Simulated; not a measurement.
# Pr2Zn2, PBE +U: a self-consistent calculation at fixed positions

Program: an electronic-structure code (development build), plane waves with its own PAW datasets. The cell matches entry 1537619 of the Crystallography Open Database, at 1.050 times its volume per atom.

## Input

Lengths are in Å, energies in eV and positions fractional. Keys for the starting density, mixing and convergence are left out.

```yaml
crystal:
  lattice:
    - [3.75200753, 0.0, 3.75200753]
    - [0.0, 3.75200753, 0.0]
    - [3.75200753, 0.0, -3.75200753]
  atoms:
    - { symbol: Pr, position: [0.0, 0.0, 0.0] }
    - { symbol: Pr, position: [0.5, 0.0, 0.5] }
    - { symbol: Zn, position: [0.0, 0.5, 0.5] }
    - { symbol: Zn, position: [0.5, 0.5, 0.0] }
kpoints:
  mp_grid: { grid: [4, 5, 4], shift: [0.0, 0.0, 0.0] }
magnetization:
  spin_polarized: true
scf:
  occupations: { method: fermi_dirac, width: 0.0147 }
hamiltonian:
  pseudopotentials: { kind: paw }
  xc: pbe
  hubbard:
    projectors: all-electron-ortho-atomic
    sites: [{ species: Pr, l: f, u_eff: 4.3 }]
basis:
  ecutwfc: 420
```

## Result

- Free energy: -20507.1436 eV per cell, -5126.7859 eV per atom (its zero depends on the PAW datasets)
- Energy extrapolated to zero smearing: -20507.1429 eV per cell
- Valence electrons: 50
- k-points at the start of the run: 42 (the crystal's symmetry wasn't imposed)
- Spin: collinear
- Total spin moment of the cell: about 5.4 μB

Electrons near each atom are the smooth valence density's integral over a sphere (radii in Å: Pr 1.40, Zn 1.40). The spheres may overlap, only waves up to 11 Å⁻¹ are summed, and the values aren't ionic charges. The spin moments are the program's own, from other spheres that don't overlap.

| Atom | Electrons | Spin moment, μB |
|---|---|---|
| Pr 1 | 10.37 | 2.27 |
| Pr 2 | 10.37 | 2.27 |
| Zn 3 | 11.17 | 0.06 |
| Zn 4 | 11.17 | 0.06 |

Long-wave Fourier components of the smooth valence density, as its integral over the cell times exp(-iG·r), in electrons:

| h k l | d, Å | Re | Im |
|---|---|---|---|
| 0 1 0 | 3.752 | -4.34 | 0.00 |
| 1 0 1 | 3.752 | -4.34 | 0.00 |
| 1 0 -1 | 3.752 | -4.34 | 0.00 |
| 0 0 2 | 2.653 | 24.7 | 0.00 |
| 1 1 1 | 2.653 | 24.8 | 0.00 |
| 1 1 -1 | 2.653 | 24.8 | 0.00 |
| 1 -1 1 | 2.653 | 24.8 | 0.00 |
| 1 -1 -1 | 2.653 | 24.8 | 0.00 |
| 2 0 0 | 2.653 | 24.7 | 0.00 |
| 0 1 2 | 2.166 | -7.36 | 0.00 |
| 0 1 -2 | 2.166 | -7.36 | 0.00 |
| 2 1 0 | 2.166 | -7.36 | 0.00 |
| 2 -1 0 | 2.166 | -7.36 | 0.00 |
| 0 2 0 | 1.876 | 16.2 | 0.00 |

This state isn't known to be the ground state. An open f shell has many self-consistent states, and a run often ends in a higher one.
